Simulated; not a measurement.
# IrAl3, PBE: a self-consistent calculation at fixed positions

Program: an electronic-structure code (development build), plane waves with its own PAW datasets. The cell is a known structure type with other elements put in, then strained and with its atoms displaced. It was generated, and needn't be a real material.

## Input

Lengths are in Å, energies in eV and positions fractional. Keys for the starting density, mixing and convergence are left out.

```yaml
crystal:
  lattice:
    - [-0.098993, 3.759428, 0.021832]
    - [3.716057, -0.098993, 0.001681]
    - [1.806664, 1.805948, -4.170042]
  atoms:
    - { symbol: Ir, position: [0.5016, 0.509924, 0.993079] }
    - { symbol: Al, position: [0.995387, 0.983553, 0.00248] }
    - { symbol: Al, position: [0.749168, 0.263003, 0.489873] }
    - { symbol: Al, position: [0.262943, 0.769193, 0.487254] }
kpoints:
  mp_grid: { grid: [5, 5, 4], shift: [0.0, 0.0, 0.5] }
magnetization:
  spin_polarized: false
scf:
  occupations: { method: fermi_dirac }
  lower_state_search: "off"
hamiltonian:
  pseudopotentials: { kind: paw }
  xc: pbe
basis:
  ecutwfc: 420
```

## Result

- Free energy: -13549.3015 eV per cell, -3387.3254 eV per atom (its zero depends on the PAW datasets)
- Energy extrapolated to zero smearing: -13549.2752 eV per cell
- Valence electrons: 26
- k-points at the start of the run: 50
- Spin: not polarised

Electrons near each atom are the smooth valence density's integral over a sphere (radii in Å: Ir 1.40, Al 1.40). The spheres may overlap, only waves up to 11 Å⁻¹ are summed, and the values aren't ionic charges.

| Atom | Electrons |
|---|---|
| Ir 1 | 16.11 |
| Al 2 | 2.46 |
| Al 3 | 2.37 |
| Al 4 | 2.37 |

Long-wave Fourier components of the smooth valence density, as its integral over the cell times exp(-iG·r), in electrons:

| h k l | d, Å | Re | Im |
|---|---|---|---|
| 0 0 1 | 4.182 | 11.5 | 0.34 |
| 1 0 0 | 3.441 | -10.5 | 0.15 |
| 1 0 1 | 3.411 | -10.3 | -0.36 |
| 0 1 0 | 3.395 | -10.3 | 0.80 |
| 0 1 1 | 3.391 | -10.4 | 0.29 |
| 1 -1 0 | 2.713 | 8.65 | 0.40 |
| 1 1 1 | 2.573 | 8.18 | -0.19 |
| 1 -1 -1 | 2.284 | 7.05 | 0.07 |
| 1 -1 1 | 2.268 | 6.90 | 0.66 |
| 1 0 -1 | 2.251 | -6.92 | 0.37 |
| 0 1 -1 | 2.231 | -6.81 | 0.73 |
| 0 1 2 | 2.228 | -6.82 | -0.15 |
| 1 0 2 | 2.226 | -6.81 | -0.52 |
| 1 1 0 | 2.200 | 6.39 | -0.47 |

This state isn't known to be the ground state.
